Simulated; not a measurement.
# P2O6Cr4, a composed functional: a self-consistent calculation at fixed positions

Program: an electronic-structure code (development build), plane waves with its own PAW datasets. The cell is a known structure type with other elements put in, then strained and with its atoms displaced. It was generated, and needn't be a real material.

## Input

Lengths are in Å, energies in eV and positions fractional. Keys for the starting density, mixing and convergence are left out.

```yaml
crystal:
  lattice:
    - [0.009021, 5.74592, 0.070477]
    - [4.836693, -2.865031, -0.084061]
    - [0.049086, -0.062274, -4.968271]
  atoms:
    - { symbol: P, position: [0.177592, 0.003024, 0.500994] }
    - { symbol: P, position: [0.820763, 0.000407, 0.008821] }
    - { symbol: O, position: [0.134044, 0.006753, 0.135528] }
    - { symbol: O, position: [0.866291, 0.995101, 0.626365] }
    - { symbol: Cr, position: [0.527251, 0.361036, 0.975136] }
    - { symbol: Cr, position: [0.486748, 0.647938, 0.47861] }
    - { symbol: Cr, position: [0.159358, 0.647474, 0.977765] }
    - { symbol: Cr, position: [0.835881, 0.354195, 0.489071] }
    - { symbol: O, position: [0.472023, 0.314563, 0.594178] }
    - { symbol: O, position: [0.530006, 0.697761, 0.102653] }
    - { symbol: O, position: [0.164815, 0.699261, 0.589864] }
    - { symbol: O, position: [0.831243, 0.308055, 0.091392] }
kpoints:
  mp_grid: { grid: [4, 4, 4], shift: [0.0, 0.0, 0.5] }
magnetization:
  spin_polarized: false
scf:
  occupations: { method: fermi_dirac, width: 0.0216 }
  lower_state_search: "off"
hamiltonian:
  pseudopotentials: { kind: paw }
  xc: { exchange: slater, correlation: pbe }
basis:
  ecutwfc: 420
```

## Result

- Free energy: -17885.0901 eV per cell, -1490.4242 eV per atom (its zero depends on the PAW datasets)
- Energy extrapolated to zero smearing: -17885.0738 eV per cell
- Valence electrons: 102
- k-points at the start of the run: 32
- Spin: not polarised

Electrons near each atom are the smooth valence density's integral over a sphere (radii in Å: P 1.39, O 0.95, Cr 1.40). The spheres may overlap, only waves up to 11 Å⁻¹ are summed, and the values aren't ionic charges.

| Atom | Electrons |
|---|---|
| P 1 | 5.99 |
| P 2 | 5.82 |
| O 3 | 5.62 |
| O 4 | 5.58 |
| Cr 5 | 13.67 |
| Cr 6 | 13.79 |
| Cr 7 | 13.59 |
| Cr 8 | 13.55 |
| O 9 | 5.75 |
| O 10 | 5.75 |
| O 11 | 5.75 |
| O 12 | 5.73 |

Long-wave Fourier components of the smooth valence density, as its integral over the cell times exp(-iG·r), in electrons:

| h k l | d, Å | Re | Im |
|---|---|---|---|
| 0 0 1 | 4.966 | -0.53 | 0.50 |
| 1 0 0 | 4.948 | -6.17 | 1.39 |
| 1 -1 0 | 4.933 | -5.95 | -0.77 |
| 0 1 0 | 4.840 | -19.2 | 0.58 |
| 1 -1 -1 | 3.556 | -3.86 | -7.52 |
| 1 0 -1 | 3.525 | -1.50 | -7.68 |
| 0 1 1 | 3.502 | 0.34 | -1.09 |
| 1 0 1 | 3.486 | 2.03 | -7.11 |
| 1 -1 1 | 3.446 | 2.29 | -8.96 |
| 0 1 -1 | 3.432 | -1.00 | 0.71 |
| 2 -1 0 | 2.872 | -28.6 | -0.27 |
| 1 1 0 | 2.818 | 32.4 | -1.05 |
| 1 -2 0 | 2.809 | 31.7 | 0.88 |
| 2 -1 -1 | 2.514 | 16.4 | 16.7 |

This state isn't known to be the ground state.
